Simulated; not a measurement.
# Li2Rh2B8, a composed functional: a self-consistent calculation at fixed positions

Program: an electronic-structure code (development build), plane waves with its own PAW datasets. The cell is a known structure type with other elements put in, at an estimated volume. It was generated, and needn't be a real material.

## Input

Lengths are in Å, energies in eV and positions fractional. Keys for the starting density, mixing and convergence are left out.

```yaml
crystal:
  lattice:
    - [0.0, 4.840861, 0.0]
    - [4.840861, 0.0, 0.0]
    - [2.42043, 2.42043, -4.175576]
  atoms:
    - { symbol: Li, position: [0.0, 0.0, 0.0] }
    - { symbol: Li, position: [0.5, 0.5, 0.0] }
    - { symbol: Rh, position: [0.25, 0.25, 0.5] }
    - { symbol: Rh, position: [0.75, 0.75, 0.5] }
    - { symbol: B, position: [0.70492, 0.52566, 0.26942] }
    - { symbol: B, position: [0.52566, 0.02566, 0.26942] }
    - { symbol: B, position: [0.02566, 0.20492, 0.26942] }
    - { symbol: B, position: [0.20492, 0.70492, 0.26942] }
    - { symbol: B, position: [0.79508, 0.29508, 0.73058] }
    - { symbol: B, position: [0.97434, 0.79508, 0.73058] }
    - { symbol: B, position: [0.47434, 0.97434, 0.73058] }
    - { symbol: B, position: [0.29508, 0.47434, 0.73058] }
kpoints:
  mp_grid: { grid: [4, 4, 4], shift: [0.0, 0.0, 0.5] }
magnetization:
  spin_polarized: false
scf:
  occupations: { method: fermi_dirac, width: 0.111 }
  lower_state_search: "off"
hamiltonian:
  pseudopotentials: { kind: paw }
  xc: { exchange: { slater: 0.38, pbe: 0.62 }, correlation: lda }
basis:
  ecutwfc: 420
```

## Result

- Free energy: -14418.8292 eV per cell, -1201.5691 eV per atom (its zero depends on the PAW datasets)
- Energy extrapolated to zero smearing: -14418.7665 eV per cell
- Valence electrons: 64
- k-points at the start of the run: 11
- Spin: not polarised

Electrons near each atom are the smooth valence density's integral over a sphere (radii in Å: Li 1.40, Rh 1.40, B 1.15). The spheres may overlap, only waves up to 11 Å⁻¹ are summed, and the values aren't ionic charges.

| Atom | Electrons |
|---|---|
| Li 1 | 5.14 |
| Li 2 | 5.14 |
| Rh 3 | 17.73 |
| Rh 4 | 17.73 |
| B 5 | 2.89 |
| B 6 | 2.89 |
| B 7 | 2.89 |
| B 8 | 2.89 |
| B 9 | 2.89 |
| B 10 | 2.89 |
| B 11 | 2.89 |
| B 12 | 2.89 |

Long-wave Fourier components of the smooth valence density, as its integral over the cell times exp(-iG·r), in electrons:

| h k l | d, Å | Re | Im |
|---|---|---|---|
| 0 0 1 | 4.176 | -23.5 | 0.00 |
| 1 1 1 | 3.423 | 24.3 | 0.00 |
| 1 -1 0 | 3.423 | 24.3 | 0.00 |
| 1 -1 1 | 2.647 | -15.2 | 0.00 |
| 1 1 0 | 2.647 | -15.2 | 0.00 |
| 1 1 2 | 2.647 | -15.2 | 0.00 |
| 1 -1 -1 | 2.647 | -15.2 | 0.00 |
| 0 2 1 | 2.420 | 17.7 | 0.00 |
| 2 0 1 | 2.420 | 17.7 | 0.00 |
| 1 2 2 | 2.096 | 2.31 | 0.00 |
| 2 1 2 | 2.096 | -2.31 | 0.00 |
| 1 -2 0 | 2.096 | -2.31 | 0.00 |
| 1 -2 -1 | 2.096 | -2.31 | 0.00 |
| 2 -1 0 | 2.096 | 2.31 | 0.00 |

This state isn't known to be the ground state.
